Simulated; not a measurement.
# Li4Y4O8, a composed functional: a self-consistent calculation at fixed positions

Program: an electronic-structure code (development build), plane waves with its own PAW datasets. The cell matches entry 1008941 of the Crystallography Open Database, at 0.964 times its volume per atom.

## Input

Lengths are in Å, energies in eV and positions fractional. Keys for the starting density, mixing and convergence are left out.

```yaml
crystal:
  lattice:
    - [6.04472421, 0.0, 0.0]
    - [0.0, 6.10892472, 0.0]
    - [-2.95489232, 0.0, 5.37492531]
  atoms:
    - { symbol: Li, position: [0.25, 0.625, 0.0] }
    - { symbol: Li, position: [0.75, 0.125, 0.5] }
    - { symbol: Li, position: [0.75, 0.375, 0.0] }
    - { symbol: Li, position: [0.25, 0.875, 0.5] }
    - { symbol: "Y", position: [0.25, 0.125, 0.0] }
    - { symbol: "Y", position: [0.75, 0.625, 0.5] }
    - { symbol: "Y", position: [0.75, 0.875, 0.0] }
    - { symbol: "Y", position: [0.25, 0.375, 0.5] }
    - { symbol: O, position: [0.0, 0.15, 0.2] }
    - { symbol: O, position: [0.0, 0.65, 0.3] }
    - { symbol: O, position: [0.0, 0.85, 0.8] }
    - { symbol: O, position: [0.0, 0.35, 0.7] }
    - { symbol: O, position: [0.45, 0.1, 0.75] }
    - { symbol: O, position: [0.55, 0.6, 0.75] }
    - { symbol: O, position: [0.55, 0.9, 0.25] }
    - { symbol: O, position: [0.45, 0.4, 0.25] }
kpoints:
  mp_grid: { grid: [4, 3, 4], shift: [0.0, 0.5, 0.0] }
magnetization:
  spin_polarized: false
scf:
  occupations: { method: gaussian, width: 0.0112 }
  lower_state_search: "off"
hamiltonian:
  pseudopotentials: { kind: paw }
  xc: { exchange: b88, correlation: lyp }
total_charge: 2
basis:
  ecutwfc: 420
```

## Result

- Free energy: -20862.2608 eV per cell, -1303.8913 eV per atom (its zero depends on the PAW datasets)
- Energy extrapolated to zero smearing: -20862.2602 eV per cell
- Valence electrons: 102
- k-points at the start of the run: 20
- Spin: not polarised

Electrons near each atom are the smooth valence density's integral over a sphere (radii in Å: Li 1.40, Y 1.40, O 0.95). The spheres may overlap, only waves up to 11 Å⁻¹ are summed, and the values aren't ionic charges.

| Atom | Electrons |
|---|---|
| Li 1 | 3.05 |
| Li 2 | 3.05 |
| Li 3 | 3.05 |
| Li 4 | 3.05 |
| Y 5 | 9.09 |
| Y 6 | 9.09 |
| Y 7 | 9.09 |
| Y 8 | 9.09 |
| O 9 | 5.65 |
| O 10 | 5.65 |
| O 11 | 5.65 |
| O 12 | 5.65 |
| O 13 | 5.66 |
| O 14 | 5.66 |
| O 15 | 5.66 |
| O 16 | 5.66 |

Long-wave Fourier components of the smooth valence density, as its integral over the cell times exp(-iG·r), in electrons:

| h k l | d, Å | Re | Im |
|---|---|---|---|
| 1 0 0 | 5.297 | 1.13 | 0.00 |
| 0 1 1 | 4.035 | 17.4 | 0.00 |
| 0 1 -1 | 4.035 | 17.4 | 0.00 |
| 1 1 0 | 4.002 | -17.2 | 0.00 |
| 1 -1 0 | 4.002 | 17.2 | 0.00 |
| 1 1 -1 | 3.978 | -1.48 | 0.00 |
| 1 -1 -1 | 3.978 | -1.48 | 0.00 |
| 1 0 -2 | 3.066 | 2.71 | 0.00 |
| 1 1 1 | 2.764 | 7.51 | 0.00 |
| 1 -1 1 | 2.764 | 7.51 | 0.00 |
| 1 1 -2 | 2.740 | 2.83 | 0.00 |
| 1 -1 -2 | 2.740 | -2.83 | 0.00 |
| 2 1 -1 | 2.709 | 2.90 | 0.00 |
| 2 -1 -1 | 2.709 | 2.90 | 0.00 |

This state isn't known to be the ground state.
